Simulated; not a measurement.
# Nb2Cu4Se8Na2, PBE: a self-consistent calculation at fixed positions

Program: an electronic-structure code (development build), plane waves with its own PAW datasets. The cell is a known structure type with other elements put in, at an estimated volume. It was generated, and needn't be a real material.

## Input

Lengths are in Å, energies in eV and positions fractional. Keys for the starting density, mixing and convergence are left out.

```yaml
crystal:
  lattice:
    - [-7.638903, 0.0, 0.0]
    - [0.0, 0.0, 5.695655]
    - [0.0, 9.444452, 2.847827]
  atoms:
    - { symbol: Nb, position: [0.75, 0.8638, 0.7756] }
    - { symbol: Nb, position: [0.25, 0.6394, 0.2244] }
    - { symbol: Cu, position: [0.75, 0.3578, 0.7884] }
    - { symbol: Cu, position: [0.25, 0.1462, 0.2116] }
    - { symbol: Cu, position: [0.5, 0.728, 0.0] }
    - { symbol: Cu, position: [0.0, 0.728, 0.0] }
    - { symbol: Se, position: [0.75, 0.9936, 0.986] }
    - { symbol: Se, position: [0.25, 0.9796, 0.014] }
    - { symbol: Se, position: [0.4995, 0.616, 0.7842] }
    - { symbol: Se, position: [0.5005, 0.4002, 0.2158] }
    - { symbol: Se, position: [0.0005, 0.616, 0.7842] }
    - { symbol: Se, position: [0.9995, 0.4002, 0.2158] }
    - { symbol: Se, position: [0.75, 0.215, 0.5802] }
    - { symbol: Se, position: [0.25, 0.7952, 0.4198] }
    - { symbol: Na, position: [0.75, 0.8259, 0.3614] }
    - { symbol: Na, position: [0.25, 0.1873, 0.6386] }
kpoints:
  mp_grid: { grid: [3, 4, 2], shift: [0.0, 0.5, 0.5] }
magnetization:
  spin_polarized: false
scf:
  occupations: { method: fermi_dirac }
  lower_state_search: "off"
hamiltonian:
  pseudopotentials: { kind: paw }
  xc: pbe
basis:
  ecutwfc: 420
```

## Result

- Free energy: -82340.4700 eV per cell, -5146.2794 eV per atom (its zero depends on the PAW datasets)
- Energy extrapolated to zero smearing: -82340.4695 eV per cell
- Valence electrons: 248
- k-points at the start of the run: 8
- Spin: not polarised

Electrons near each atom are the smooth valence density's integral over a sphere (radii in Å: Nb 1.40, Cu 1.40, Se 1.40, Na 1.40). The spheres may overlap, only waves up to 11 Å⁻¹ are summed, and the values aren't ionic charges.

| Atom | Electrons |
|---|---|
| Nb 1 | 11.69 |
| Nb 2 | 11.69 |
| Cu 3 | 18.75 |
| Cu 4 | 18.75 |
| Cu 5 | 18.75 |
| Cu 6 | 18.75 |
| Se 7 | 15.24 |
| Se 8 | 15.24 |
| Se 9 | 15.20 |
| Se 10 | 15.20 |
| Se 11 | 15.20 |
| Se 12 | 15.20 |
| Se 13 | 15.16 |
| Se 14 | 15.16 |
| Na 15 | 8.07 |
| Na 16 | 8.07 |

Long-wave Fourier components of the smooth valence density, as its integral over the cell times exp(-iG·r), in electrons:

| h k l | d, Å | Re | Im |
|---|---|---|---|
| 0 0 1 | 9.444 | 55.2 | 0.00 |
| 1 0 1 | 5.939 | -59.4 | 0.00 |
| 1 0 -1 | 5.939 | 59.4 | 0.00 |
| 0 1 1 | 5.453 | -7.22 | 26.9 |
| 0 1 0 | 5.453 | -7.23 | 26.9 |
| 0 0 2 | 4.722 | -25.1 | 0.00 |
| 1 1 1 | 4.438 | -13.4 | 8.56 |
| 1 -1 -1 | 4.438 | 13.4 | 8.56 |
| 1 1 0 | 4.438 | 13.4 | -8.56 |
| 1 -1 0 | 4.438 | -13.4 | -8.56 |
| 0 1 -1 | 4.224 | 12.4 | 38.6 |
| 0 1 2 | 4.224 | 12.4 | 38.7 |
| 1 0 2 | 4.017 | -17.7 | 0.00 |
| 1 0 -2 | 4.017 | 17.7 | 0.00 |

This state isn't known to be the ground state.
